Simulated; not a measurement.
# Ba2BiDyO5F, PBE: a self-consistent calculation at fixed positions

Program: an electronic-structure code (development build), plane waves with its own PAW datasets. The cell is a crystal's, with a point defect. It was generated, and needn't be a real material.

## Input

Lengths are in Å, energies in eV and positions fractional. Keys for the starting density, mixing and convergence are left out.

```yaml
crystal:
  lattice:
    - [0.07421, 4.18402, 4.180684]
    - [4.662106, -0.091249, 4.346142]
    - [4.561158, 4.248531, 0.009699]
  atoms:
    - { symbol: Ba, position: [0.270268, 0.262, 0.270046] }
    - { symbol: Ba, position: [0.746453, 0.754582, 0.731824] }
    - { symbol: Bi, position: [0.970378, 0.007789, 0.000846] }
    - { symbol: Dy, position: [0.501818, 0.495338, 0.527161] }
    - { symbol: O, position: [0.754082, 0.233066, 0.256755] }
    - { symbol: O, position: [0.226851, 0.795952, 0.239217] }
    - { symbol: F, position: [0.245516, 0.73461, 0.770793] }
    - { symbol: O, position: [0.739267, 0.239224, 0.789255] }
    - { symbol: O, position: [0.243652, 0.215174, 0.788546] }
    - { symbol: O, position: [0.781139, 0.751632, 0.250305] }
kpoints:
  mp_grid: { grid: [4, 4, 4], shift: [0.0, 0.5, 0.0] }
magnetization:
  spin_polarized: false
scf:
  occupations: { method: cold, width: 0.2292 }
  lower_state_search: "off"
hamiltonian:
  pseudopotentials: { kind: paw }
  xc: pbe
total_charge: 2
basis:
  ecutwfc: 420
```

## Result

- Free energy: -38569.7344 eV per cell, -3856.9734 eV per atom (its zero depends on the PAW datasets)
- Energy extrapolated to zero smearing: -38569.6483 eV per cell
- Valence electrons: 90
- k-points at the start of the run: 32
- Spin: not polarised

Electrons near each atom are the smooth valence density's integral over a sphere (radii in Å: Ba 1.40, Bi 1.40, Dy 1.40, O 0.95, F 0.96). The spheres may overlap, only waves up to 11 Å⁻¹ are summed, and the values aren't ionic charges.

| Atom | Electrons |
|---|---|
| Ba 1 | 7.26 |
| Ba 2 | 7.25 |
| Bi 3 | 13.36 |
| Dy 4 | 17.82 |
| O 5 | 5.51 |
| O 6 | 5.50 |
| F 7 | 6.70 |
| O 8 | 5.73 |
| O 9 | 5.56 |
| O 10 | 5.66 |

Long-wave Fourier components of the smooth valence density, as its integral over the cell times exp(-iG·r), in electrons:

| h k l | d, Å | Re | Im |
|---|---|---|---|
| 0 1 0 | 5.170 | -2.13 | -0.24 |
| 1 1 1 | 5.021 | -0.48 | 4.33 |
| 0 0 1 | 5.019 | -2.66 | 3.15 |
| 1 0 0 | 4.912 | -4.12 | 1.37 |
| 0 1 1 | 4.572 | 24.2 | -4.59 |
| 1 0 1 | 4.260 | 25.7 | -3.58 |
| 1 1 0 | 4.254 | 26.0 | 3.72 |
| 1 2 1 | 3.178 | 18.0 | -5.25 |
| 1 -1 0 | 3.124 | 18.2 | -1.28 |
| 1 1 2 | 3.109 | 16.9 | -3.40 |
| 0 1 -1 | 3.066 | 20.1 | 1.97 |
| 1 0 -1 | 3.055 | 17.4 | 3.63 |
| 2 1 1 | 2.957 | 18.3 | 0.91 |
| 0 2 1 | 2.765 | -1.57 | -0.98 |

This state isn't known to be the ground state.
